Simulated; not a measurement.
# O, r2SCAN: a self-consistent calculation at fixed positions

Program: an electronic-structure code (development build), plane waves with its own PAW datasets. The system is an isolated atom, molecule or cluster in a periodic box.

## Input

Lengths are in Å, energies in eV and positions fractional. Keys for the starting density, mixing and convergence are left out.

```yaml
crystal:
  lattice:
    - [8.806125, 0.0, 0.0]
    - [0.0, 9.941204, 0.0]
    - [0.0, 0.0, 9.752313]
  atoms:
    - { symbol: O, position: [0.98261, 0.671563, 0.982049] }
kpoints:
  mp_grid: { grid: [1, 1, 1], shift: [0.0, 0.0, 0.0] }
magnetization:
  spin_polarized: false
scf:
  occupations: { method: gaussian, width: 0.0384 }
  lower_state_search: "off"
hamiltonian:
  pseudopotentials: { kind: paw }
  xc: r2scan
basis:
  ecutwfc: 500
```

## Result

- Free energy: -560.3215 eV per cell, -560.3215 eV per atom (its zero depends on the PAW datasets)
- Energy extrapolated to zero smearing: -560.2919 eV per cell
- Valence electrons: 6
- k-points at the start of the run: 1
- Spin: not polarised

Electrons near each atom are the smooth valence density's integral over a sphere (radii in Å: O 0.95). The spheres may overlap, only waves up to 11 Å⁻¹ are summed, and the values aren't ionic charges.

| Atom | Electrons |
|---|---|
| O 1 | 5.02 |

Long-wave Fourier components of the smooth valence density, as its integral over the cell times exp(-iG·r), in electrons:

| h k l | d, Å | Re | Im |
|---|---|---|---|
| 0 1 0 | 9.941 | -2.74 | 5.10 |
| 0 0 1 | 9.752 | 5.74 | 0.65 |
| 1 0 0 | 8.806 | 5.70 | 0.62 |
| 0 1 1 | 6.962 | -3.18 | 4.59 |
| 0 1 -1 | 6.962 | -2.07 | 5.19 |
| 1 1 0 | 6.592 | -3.14 | 4.56 |
| 1 -1 0 | 6.592 | -2.07 | -5.14 |
| 1 0 1 | 6.536 | 5.39 | 1.22 |
| 1 0 -1 | 6.536 | 5.53 | -0.02 |
| 1 1 1 | 5.461 | -3.50 | 4.04 |
| 1 1 -1 | 5.461 | -2.51 | 4.72 |
| 1 -1 1 | 5.461 | -1.43 | -5.15 |
| 1 -1 -1 | 5.461 | -2.54 | -4.70 |
| 0 2 0 | 4.971 | -2.88 | -4.36 |

This state isn't known to be the ground state.
